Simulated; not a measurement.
# Ag2Yb2Se4, PBE: a self-consistent calculation at fixed positions

Program: an electronic-structure code (development build), plane waves with its own PAW datasets. The cell is a known structure type with other elements put in, then strained and with its atoms displaced. It was generated, and needn't be a real material.

## Input

Lengths are in Å, energies in eV and positions fractional. Keys for the starting density, mixing and convergence are left out.

```yaml
crystal:
  lattice:
    - [-0.014806, 5.66366, 0.005357]
    - [5.664684, -0.014806, 0.00213]
    - [2.822592, 2.818525, -6.266401]
  atoms:
    - { symbol: Ag, position: [0.015137, 0.014778, 0.946003] }
    - { symbol: Ag, position: [0.762075, 0.282026, 0.435232] }
    - { symbol: Yb, position: [0.525193, 0.530268, 0.952379] }
    - { symbol: Yb, position: [0.257945, 0.765643, 0.470938] }
    - { symbol: Se, position: [0.188182, 0.196993, 0.604323] }
    - { symbol: Se, position: [0.964697, 0.464391, 0.091782] }
    - { symbol: Se, position: [0.761901, 0.773905, 0.499479] }
    - { symbol: Se, position: [0.493802, 0.003739, 0.013103] }
kpoints:
  mp_grid: { grid: [4, 4, 3], shift: [0.0, 0.0, 0.0] }
magnetization:
  spin_polarized: false
scf:
  occupations: { method: fermi_dirac }
  lower_state_search: "off"
hamiltonian:
  pseudopotentials: { kind: paw }
  xc: pbe
basis:
  ecutwfc: 420
```

## Result

- Free energy: -64652.8886 eV per cell, -8081.6111 eV per atom (its zero depends on the PAW datasets)
- Energy extrapolated to zero smearing: -64652.6918 eV per cell
- Valence electrons: 150
- k-points at the start of the run: 26
- Spin: not polarised

Electrons near each atom are the smooth valence density's integral over a sphere (radii in Å: Ag 1.40, Yb 1.40, Se 1.40). The spheres may overlap, only waves up to 11 Å⁻¹ are summed, and the values aren't ionic charges.

| Atom | Electrons |
|---|---|
| Ag 1 | 18.22 |
| Ag 2 | 18.21 |
| Yb 3 | 21.93 |
| Yb 4 | 21.94 |
| Se 5 | 15.33 |
| Se 6 | 15.29 |
| Se 7 | 15.07 |
| Se 8 | 15.03 |

Long-wave Fourier components of the smooth valence density, as its integral over the cell times exp(-iG·r), in electrons:

| h k l | d, Å | Re | Im |
|---|---|---|---|
| 0 0 1 | 6.270 | 0.43 | 1.04 |
| 1 0 0 | 5.165 | 2.19 | 1.00 |
| 0 1 0 | 5.164 | 1.86 | 3.97 |
| 0 1 1 | 5.161 | -2.99 | 0.06 |
| 1 0 1 | 5.158 | -0.08 | 1.25 |
| 1 -1 0 | 4.016 | 0.09 | -1.33 |
| 1 1 1 | 3.995 | -0.27 | -0.71 |
| 1 -1 -1 | 3.383 | 18.0 | -32.0 |
| 1 -1 1 | 3.380 | 15.2 | 33.6 |
| 1 1 0 | 3.372 | 17.6 | -25.3 |
| 1 0 -1 | 3.366 | -20.1 | 8.14 |
| 1 1 2 | 3.366 | 16.0 | 39.9 |
| 0 1 -1 | 3.365 | -8.19 | -16.0 |
| 0 1 2 | 3.362 | -5.05 | 18.5 |

This state isn't known to be the ground state.
